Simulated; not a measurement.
# C2Rh4B4Ce2, PBE: a self-consistent calculation at fixed positions

Program: an electronic-structure code (development build), plane waves with its own PAW datasets. The cell is disordered. It was generated, and needn't be a real material.

## Input

Lengths are in Å, energies in eV and positions fractional. Keys for the starting density, mixing and convergence are left out.

```yaml
crystal:
  lattice:
    - [4.850659, 1.183318, 0.431689]
    - [-0.315063, 5.519899, -0.609914]
    - [-0.358195, 0.023296, 6.028073]
  atoms:
    - { symbol: C, position: [0.836831, 0.459424, 0.236041] }
    - { symbol: C, position: [0.569721, 0.537051, 0.065994] }
    - { symbol: Rh, position: [0.532703, 0.647616, 0.483649] }
    - { symbol: Rh, position: [0.964064, 0.793538, 0.366392] }
    - { symbol: Rh, position: [0.601305, 0.164077, 0.123591] }
    - { symbol: Rh, position: [0.530099, 0.063198, 0.703871] }
    - { symbol: B, position: [0.398731, 0.455445, 0.751872] }
    - { symbol: B, position: [0.233315, 0.505827, 0.150844] }
    - { symbol: B, position: [0.574371, 0.719471, 0.845202] }
    - { symbol: B, position: [0.383897, 0.00208, 0.368763] }
    - { symbol: Ce, position: [0.99089, 0.288717, 0.588537] }
    - { symbol: Ce, position: [0.049552, 0.828533, 0.892207] }
kpoints:
  mp_grid: { grid: [4, 4, 3], shift: [0.0, 0.0, 0.5] }
magnetization:
  spin_polarized: false
scf:
  occupations: { method: fermi_dirac }
  lower_state_search: "off"
hamiltonian:
  pseudopotentials: { kind: paw }
  xc: pbe
basis:
  ecutwfc: 420
```

## Result

- Free energy: -39884.0733 eV per cell, -3323.6728 eV per atom (its zero depends on the PAW datasets)
- Energy extrapolated to zero smearing: -39883.8852 eV per cell
- Valence electrons: 112
- k-points at the start of the run: 26
- Spin: not polarised

Electrons near each atom are the smooth valence density's integral over a sphere (radii in Å: C 1.06, Rh 1.40, B 1.15, Ce 1.40). The spheres may overlap, only waves up to 11 Å⁻¹ are summed, and the values aren't ionic charges.

| Atom | Electrons |
|---|---|
| C 1 | 3.71 |
| C 2 | 3.80 |
| Rh 3 | 16.63 |
| Rh 4 | 16.42 |
| Rh 5 | 16.39 |
| Rh 6 | 16.66 |
| B 7 | 2.92 |
| B 8 | 2.68 |
| B 9 | 3.09 |
| B 10 | 2.71 |
| Ce 11 | 9.53 |
| Ce 12 | 9.56 |

Long-wave Fourier components of the smooth valence density, as its integral over the cell times exp(-iG·r), in electrons:

| h k l | d, Å | Re | Im |
|---|---|---|---|
| 0 0 1 | 6.000 | -14.6 | -2.35 |
| 0 1 0 | 5.449 | 9.03 | 8.46 |
| 1 0 0 | 4.933 | -15.9 | 15.1 |
| 0 1 -1 | 4.272 | -0.35 | -21.4 |
| 1 1 0 | 4.022 | 0.60 | 15.2 |
| 1 0 1 | 3.903 | 4.94 | -8.17 |
| 0 1 1 | 3.831 | 10.5 | -5.39 |
| 1 0 -1 | 3.724 | -9.67 | 7.94 |
| 1 1 -1 | 3.407 | -2.87 | 23.7 |
| 1 -1 0 | 3.376 | -6.83 | -9.58 |
| 1 1 1 | 3.279 | 11.4 | 7.83 |
| 1 -1 1 | 3.077 | -20.4 | -13.4 |
| 0 0 2 | 3.000 | 0.45 | -4.12 |
| 1 -1 -1 | 2.824 | -1.60 | -3.72 |

This state isn't known to be the ground state.
